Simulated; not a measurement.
# Ag4Th2, PBE: a self-consistent calculation at fixed positions

Program: an electronic-structure code (development build), plane waves with its own PAW datasets. The cell is a known structure type with other elements put in, at an estimated volume. It was generated, and needn't be a real material.

## Input

Lengths are in Å, energies in eV and positions fractional. Keys for the starting density, mixing and convergence are left out.

```yaml
crystal:
  lattice:
    - [4.102584, 0.0, 0.0]
    - [0.0, 4.102584, 0.0]
    - [0.0, 0.0, 8.491947]
  atoms:
    - { symbol: Ag, position: [0.0, 0.0, 0.0] }
    - { symbol: Ag, position: [0.5, 0.5, 0.0] }
    - { symbol: Ag, position: [0.5, 0.0, 0.63] }
    - { symbol: Ag, position: [0.0, 0.5, 0.37] }
    - { symbol: Th, position: [0.5, 0.0, 0.28] }
    - { symbol: Th, position: [0.0, 0.5, 0.72] }
kpoints:
  mp_grid: { grid: [5, 5, 2], shift: [0.5, 0.5, 0.5] }
magnetization:
  spin_polarized: false
scf:
  occupations: { method: fermi_dirac }
  lower_state_search: "off"
hamiltonian:
  pseudopotentials: { kind: paw }
  xc: pbe
basis:
  ecutwfc: 420
```

## Result

- Free energy: -56828.3508 eV per cell, -9471.3918 eV per atom (its zero depends on the PAW datasets)
- Energy extrapolated to zero smearing: -56828.2601 eV per cell
- Valence electrons: 100
- k-points at the start of the run: 6
- Spin: not polarised

Electrons near each atom are the smooth valence density's integral over a sphere (radii in Å: Ag 1.40, Th 1.40). The spheres may overlap, only waves up to 11 Å⁻¹ are summed, and the values aren't ionic charges.

| Atom | Electrons |
|---|---|
| Ag 1 | 18.12 |
| Ag 2 | 18.12 |
| Ag 3 | 18.23 |
| Ag 4 | 18.23 |
| Th 5 | 8.54 |
| Th 6 | 8.54 |

Long-wave Fourier components of the smooth valence density, as the integral over the cell of the density times exp(-iG·r), in electrons:

| h k l | d, Å | Re | Im |
|---|---|---|---|
| 0 0 1 | 8.492 | 7.49 | 0.00 |
| 0 0 2 | 4.246 | 16.7 | 0.00 |
| 0 1 1 | 3.694 | 0.00 | 10.3 |
| 0 1 -1 | 3.694 | 0.00 | -10.3 |
| 1 0 1 | 3.694 | 0.00 | -10.3 |
| 1 0 -1 | 3.694 | 0.00 | 10.3 |
| 0 1 2 | 2.950 | 0.00 | -22.1 |
| 0 1 -2 | 2.950 | 0.00 | 22.1 |
| 1 0 2 | 2.950 | 0.00 | 22.1 |
| 1 0 -2 | 2.950 | 0.00 | -22.1 |
| 1 1 0 | 2.901 | -6.95 | 0.00 |
| 1 -1 0 | 2.901 | -6.95 | 0.00 |
| 0 0 3 | 2.831 | 46.1 | 0.00 |
| 1 1 1 | 2.745 | 40.6 | 0.00 |

This state isn't known to be the ground state.
